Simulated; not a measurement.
# Be2O2, a composed functional: a self-consistent calculation at fixed positions

Program: an electronic-structure code (development build), plane waves with its own PAW datasets. The cell is a known structure type with other elements put in, at an estimated volume, with no exact symmetry. It was generated, and needn't be a real material.

## Input

Lengths are in Å, energies in eV and positions fractional. Keys for the starting density, mixing and convergence are left out.

```yaml
crystal:
  lattice:
    - [2.77801487, -0.00233999, -0.00195334]
    - [-1.39103459, 2.40381407, 0.00298776]
    - [-0.00317054, 0.0037701, 4.50561557]
  atoms:
    - { symbol: Be, position: [0.353305, 0.677897, 0.012948] }
    - { symbol: Be, position: [0.683492, 0.357271, 0.499139] }
    - { symbol: O, position: [0.330759, 0.660086, 0.374428] }
    - { symbol: O, position: [0.656601, 0.328004, 0.879054] }
kpoints:
  mp_grid: { grid: [7, 7, 4], shift: [0.0, 0.0, 0.5] }
magnetization:
  spin_polarized: false
scf:
  occupations: { method: fermi_dirac }
  lower_state_search: "off"
hamiltonian:
  pseudopotentials: { kind: paw }
  xc:
    exchange: { pbe: { weight: 1.0, kappa: 0.697, mu: 0.1932 } }
    correlation: { pbe: { weight: 1.0, beta: 0.0366 } }
basis:
  ecutwfc: 420
```

## Result

- Free energy: -1325.3171 eV per cell, -331.3293 eV per atom (its zero depends on the PAW datasets)
- Energy extrapolated to zero smearing: -1325.3171 eV per cell
- Valence electrons: 16
- k-points at the start of the run: 98
- Spin: not polarised

Electrons near each atom are the smooth valence density's integral over a sphere (radii in Å: Be 1.31, O 0.95). The spheres may overlap, only waves up to 11 Å⁻¹ are summed, and the values aren't ionic charges.

| Atom | Electrons |
|---|---|
| Be 1 | 3.91 |
| Be 2 | 3.76 |
| O 3 | 5.89 |
| O 4 | 5.85 |

Long-wave Fourier components of the smooth valence density, as the integral over the cell of the density times exp(-iG·r), in electrons:

| h k l | d, Å | Re | Im |
|---|---|---|---|
| 0 0 1 | 4.506 | 0.13 | -0.19 |
| 1 -1 0 | 2.407 | -3.89 | 0.01 |
| 1 0 0 | 2.403 | -4.25 | -0.15 |
| 0 1 0 | 2.403 | -4.14 | -0.11 |
| 0 0 2 | 2.253 | 0.53 | 7.14 |
| 1 -1 -1 | 2.125 | -4.14 | -3.99 |
| 0 1 1 | 2.122 | 4.19 | -3.66 |
| 1 -1 1 | 2.121 | 4.09 | -3.87 |
| 1 0 -1 | 2.121 | 3.75 | 3.92 |
| 1 0 1 | 2.120 | -4.21 | 3.70 |
| 0 1 -1 | 2.119 | -3.86 | -4.06 |
| 1 -1 -2 | 1.646 | -0.04 | 1.95 |
| 0 1 2 | 1.645 | 0.02 | -2.32 |
| 1 0 -2 | 1.644 | -0.16 | 2.38 |

This state isn't known to be the ground state.
